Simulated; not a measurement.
# LaSi2Fe2, LDA with spin-orbit coupling: a self-consistent calculation at fixed positions

Program: an electronic-structure code (development build), plane waves with its own PAW datasets. The cell is a known structure type with other elements put in, at an estimated volume. It was generated, and needn't be a real material.

## Input

Lengths are in Å, energies in eV and positions fractional. Keys for the starting density, mixing and convergence are left out.

```yaml
crystal:
  lattice:
    - [0.0, 4.056564, 0.0]
    - [4.056564, 0.0, 0.0]
    - [2.028282, 2.028282, -5.088373]
  atoms:
    - { symbol: La, position: [0.0, 0.0, 0.0] }
    - { symbol: Si, position: [0.38, 0.38, 0.24] }
    - { symbol: Si, position: [0.62, 0.62, 0.76] }
    - { symbol: Fe, position: [0.75, 0.25, 0.5] }
    - { symbol: Fe, position: [0.25, 0.75, 0.5] }
kpoints:
  mp_grid: { grid: [5, 5, 4], shift: [0.5, 0.5, 0.0] }
magnetization:
  noncollinear: true
  spin_orbit: true
scf:
  occupations: { method: fermi_dirac }
hamiltonian:
  pseudopotentials: { kind: paw_fr }
  xc: lda
basis:
  ecutwfc: 420
```

## Result

- Free energy: -16141.5458 eV per cell, -3228.3092 eV per atom (its zero depends on the PAW datasets)
- Energy extrapolated to zero smearing: -16141.4452 eV per cell
- Valence electrons: 51
- k-points at the start of the run: 33
- Spin: spinor wavefunctions, with every site's spin moment under 0.01 μB

Electrons near each atom are the smooth valence density's integral over a sphere (radii in Å: La 1.40, Si 1.40, Fe 1.40). The spheres may overlap, only waves up to 11 Å⁻¹ are summed, and the values aren't ionic charges.

| Atom | Electrons |
|---|---|
| La 1 | 8.30 |
| Si 2 | 3.66 |
| Si 3 | 3.66 |
| Fe 4 | 15.81 |
| Fe 5 | 15.81 |

Long-wave Fourier components of the smooth valence density, as its integral over the cell times exp(-iG·r), in electrons:

| h k l | d, Å | Re | Im |
|---|---|---|---|
| 0 0 1 | 5.088 | -20.5 | 0.00 |
| 0 1 0 | 3.768 | 2.98 | 0.00 |
| 0 1 1 | 3.768 | 2.98 | 0.00 |
| 1 0 0 | 3.768 | 2.98 | 0.00 |
| 1 0 1 | 3.768 | 2.98 | 0.00 |
| 1 1 1 | 2.868 | -16.7 | 0.00 |
| 1 -1 0 | 2.868 | -16.7 | 0.00 |
| 0 1 2 | 2.602 | 3.88 | 0.00 |
| 0 1 -1 | 2.602 | 3.88 | 0.00 |
| 1 0 2 | 2.602 | 3.88 | 0.00 |
| 1 0 -1 | 2.602 | 3.88 | 0.00 |
| 0 0 2 | 2.544 | 22.1 | 0.00 |
| 1 1 0 | 2.499 | 23.1 | 0.00 |
| 1 1 2 | 2.499 | 23.1 | 0.00 |

A later search on this cell and these settings reached a state 7.2 meV per atom lower, so the state above isn't the ground state.
